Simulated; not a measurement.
# N2F6H6Ga2, a composed functional: a self-consistent calculation at fixed positions

Program: an electronic-structure code (development build), plane waves with its own PAW datasets. The cell is strained, with displaced atoms. It was generated, and needn't be a real material.

## Input

Lengths are in Å, energies in eV and positions fractional. Keys for the starting density, mixing and convergence are left out.

```yaml
crystal:
  lattice:
    - [-5.46588, -0.242504, -0.076843]
    - [-0.242504, -5.350163, 0.136795]
    - [0.190856, 2.551172, 4.929075]
  atoms:
    - { symbol: "N", position: [0.777865, 0.33602, 0.169462] }
    - { symbol: "N", position: [0.235003, 0.834312, 0.185418] }
    - { symbol: F, position: [0.736243, 0.950823, 0.406537] }
    - { symbol: F, position: [0.295771, 0.461455, 0.414869] }
    - { symbol: F, position: [0.491321, 0.403778, 0.816769] }
    - { symbol: F, position: [0.502073, 0.911443, 0.824302] }
    - { symbol: H, position: [0.70814, 0.537174, 0.269962] }
    - { symbol: H, position: [0.28123, 0.732448, 0.264126] }
    - { symbol: H, position: [0.27635, 0.074702, 0.287322] }
    - { symbol: H, position: [0.732114, 0.213326, 0.257775] }
    - { symbol: Ga, position: [0.751008, 0.141969, 0.800216] }
    - { symbol: Ga, position: [0.249566, 0.656903, 0.800821] }
    - { symbol: H, position: [0.94133, 0.363219, 0.238566] }
    - { symbol: H, position: [0.062331, 0.88083, 0.245478] }
    - { symbol: F, position: [0.017632, 0.394172, 0.788773] }
    - { symbol: F, position: [0.986867, 0.893239, 0.767146] }
kpoints:
  mp_grid: { grid: [4, 4, 4], shift: [0.5, 0.0, 0.0] }
magnetization:
  spin_polarized: false
scf:
  occupations: { method: fermi_dirac }
  lower_state_search: "off"
hamiltonian:
  pseudopotentials: { kind: paw }
  xc: { exchange: r2scan, correlation: pbe }
basis:
  ecutwfc: 500
```

## Result

- Free energy: -13311.3037 eV per cell, -831.9565 eV per atom (its zero depends on the PAW datasets)
- Energy extrapolated to zero smearing: -13311.3037 eV per cell
- Valence electrons: 84
- k-points at the start of the run: 32
- Spin: not polarised

Electrons near each atom are the smooth valence density's integral over a sphere (radii in Å: N 1.02, F 0.96, H 0.66, Ga 1.40). The spheres may overlap, only waves up to 11 Å⁻¹ are summed, and the values aren't ionic charges.

| Atom | Electrons |
|---|---|
| N 1 | 5.70 |
| N 2 | 5.65 |
| F 3 | 6.74 |
| F 4 | 6.75 |
| F 5 | 6.85 |
| F 6 | 6.79 |
| H 7 | 0.93 |
| H 8 | 1.34 |
| H 9 | 0.67 |
| H 10 | 0.93 |
| Ga 11 | 13.40 |
| Ga 12 | 13.07 |
| H 13 | 1.11 |
| H 14 | 1.01 |
| F 15 | 6.78 |
| F 16 | 6.89 |

Long-wave Fourier components of the smooth valence density, as its integral over the cell times exp(-iG·r), in electrons:

| h k l | d, Å | Re | Im |
|---|---|---|---|
| 1 0 0 | 5.447 | -0.36 | -0.30 |
| 0 0 1 | 4.991 | 7.23 | 25.7 |
| 0 1 0 | 4.806 | 0.86 | 0.60 |
| 0 1 -1 | 4.602 | -0.17 | -1.41 |
| 1 0 -1 | 3.739 | -1.05 | -0.32 |
| 1 1 0 | 3.729 | 20.5 | 19.0 |
| 1 1 -1 | 3.688 | 19.9 | -16.2 |
| 1 0 1 | 3.624 | 0.03 | 0.65 |
| 1 -1 0 | 3.491 | -18.2 | 18.4 |
| 1 -1 1 | 3.365 | -22.0 | -14.8 |
| 0 1 1 | 2.891 | -0.14 | -0.28 |
| 0 1 -2 | 2.758 | -1.22 | -0.82 |
| 2 0 0 | 2.724 | -13.3 | 2.64 |
| 0 2 -1 | 2.664 | -13.2 | -0.71 |

This state isn't known to be the ground state.
